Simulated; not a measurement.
# Se2TbRb, PBE: a self-consistent calculation at fixed positions

Program: an electronic-structure code (development build), plane waves with its own PAW datasets. The cell is strained, with displaced atoms. It was generated, and needn't be a real material.

## Input

Lengths are in Å, energies in eV and positions fractional. Keys for the starting density, mixing and convergence are left out.

```yaml
crystal:
  lattice:
    - [2.070617, 3.598915, -0.000282]
    - [-2.073387, 3.600515, -0.000729]
    - [0.001758, -2.4009, 7.752197]
  atoms:
    - { symbol: Se, position: [0.248581, 0.228235, 0.683037] }
    - { symbol: Se, position: [0.73014, 0.747875, 0.287193] }
    - { symbol: Tb, position: [0.518425, 0.48417, 0.498694] }
    - { symbol: Rb, position: [0.009203, 0.971442, 0.025279] }
kpoints:
  mp_grid: { grid: [5, 5, 3], shift: [0.5, 0.0, 0.0] }
magnetization:
  spin_polarized: false
scf:
  occupations: { method: fermi_dirac }
  lower_state_search: "off"
hamiltonian:
  pseudopotentials: { kind: paw }
  xc: pbe
basis:
  ecutwfc: 420
```

## Result

- Free energy: -24150.3412 eV per cell, -6037.5853 eV per atom (its zero depends on the PAW datasets)
- Energy extrapolated to zero smearing: -24149.9376 eV per cell
- Valence electrons: 60
- k-points at the start of the run: 38
- Spin: not polarised

Electrons near each atom are the smooth valence density's integral over a sphere (radii in Å: Se 1.40, Tb 1.40, Rb 1.40). The spheres may overlap, only waves up to 11 Å⁻¹ are summed, and the values aren't ionic charges.

| Atom | Electrons |
|---|---|
| Se 1 | 15.13 |
| Se 2 | 15.14 |
| Tb 3 | 16.87 |
| Rb 4 | 7.51 |

Long-wave Fourier components of the smooth valence density, as its integral over the cell times exp(-iG·r), in electrons:

| h k l | d, Å | Re | Im |
|---|---|---|---|
| 0 0 1 | 7.752 | -19.3 | -2.28 |
| 0 0 2 | 3.876 | -0.88 | -5.20 |
| 1 1 -1 | 3.558 | -0.41 | 2.09 |
| 0 1 0 | 3.550 | -6.47 | -0.26 |
| 1 0 0 | 3.548 | -9.27 | 1.14 |
| 1 1 0 | 3.438 | -5.93 | -2.98 |
| 0 1 -1 | 3.433 | -5.61 | 3.21 |
| 1 0 -1 | 3.430 | -4.49 | -0.51 |
| 1 1 -2 | 3.061 | 33.3 | 0.62 |
| 0 1 1 | 3.056 | 36.2 | 4.82 |
| 1 0 1 | 3.055 | 37.0 | 1.27 |
| 1 1 1 | 2.846 | -0.61 | 1.59 |
| 0 1 -2 | 2.844 | 4.01 | -0.42 |
| 1 0 -2 | 2.842 | 6.37 | 0.80 |

This state isn't known to be the ground state.
